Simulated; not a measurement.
# NOCH5, PBE: a self-consistent calculation at fixed positions

Program: an electronic-structure code (development build), plane waves with its own PAW datasets. The system is an isolated atom, molecule or cluster in a periodic box.

## Input

Lengths are in Å, energies in eV and positions fractional. Keys for the starting density, mixing and convergence are left out.

```yaml
crystal:
  lattice:
    - [11.701182, 0.0, 0.0]
    - [0.0, 11.063874, 0.0]
    - [0.0, 0.0, 12.623281]
  atoms:
    - { symbol: "N", position: [0.489447774, 0.52960049, 0.620946891] }
    - { symbol: O, position: [0.568760313, 0.567520906, 0.541407738] }
    - { symbol: C, position: [0.528963899, 0.52823185, 0.446475183] }
    - { symbol: H, position: [0.481012167, 0.435743576, 0.603461551] }
    - { symbol: H, position: [0.408923988, 0.556522722, 0.595534744] }
    - { symbol: H, position: [0.524036721, 0.432479094, 0.435833878] }
    - { symbol: H, position: [0.444691073, 0.567007116, 0.42795971] }
    - { symbol: H, position: [0.591076012, 0.553744569, 0.379053109] }
kpoints:
  mp_grid: { grid: [1, 1, 1], shift: [0.0, 0.0, 0.0] }
magnetization:
  spin_polarized: false
scf:
  occupations: { method: gaussian, width: 0.1734 }
  lower_state_search: "off"
hamiltonian:
  pseudopotentials: { kind: paw }
  xc: pbe
basis:
  ecutwfc: 420
```

## Result

- Free energy: -1280.0954 eV per cell, -160.0119 eV per atom (its zero depends on the PAW datasets)
- Energy extrapolated to zero smearing: -1280.0954 eV per cell
- Valence electrons: 20
- k-points at the start of the run: 1
- Spin: not polarised

Electrons near each atom are the smooth valence density's integral over a sphere (radii in Å: N 1.02, O 0.95, C 1.06, H 0.66). The spheres may overlap, only waves up to 11 Å⁻¹ are summed, and the values aren't ionic charges.

| Atom | Electrons |
|---|---|
| N 1 | 5.37 |
| O 2 | 5.97 |
| C 3 | 4.91 |
| H 4 | 0.90 |
| H 5 | 0.94 |
| H 6 | 0.92 |
| H 7 | 0.88 |
| H 8 | 0.81 |

Long-wave Fourier components of the smooth valence density, as its integral over the cell times exp(-iG·r), in electrons:

| h k l | d, Å | Re | Im |
|---|---|---|---|
| 0 0 1 | 12.623 | -16.9 | 3.38 |
| 1 0 0 | 11.701 | -18.4 | 2.69 |
| 0 1 0 | 11.064 | -18.3 | 4.38 |
| 1 0 1 | 8.582 | 15.8 | -5.79 |
| 1 0 -1 | 8.582 | 15.2 | 0.64 |
| 0 1 1 | 8.320 | 14.6 | -6.95 |
| 0 1 -1 | 8.320 | 16.2 | -0.66 |
| 1 1 0 | 8.039 | 15.9 | -6.31 |
| 1 -1 0 | 8.039 | 17.9 | 1.52 |
| 1 1 1 | 6.781 | -12.9 | 8.59 |
| 1 1 -1 | 6.781 | -13.7 | 2.79 |
| 1 -1 1 | 6.781 | -16.2 | 1.98 |
| 1 -1 -1 | 6.781 | -14.0 | -4.19 |
| 0 0 2 | 6.312 | 9.47 | -4.56 |

This state isn't known to be the ground state.
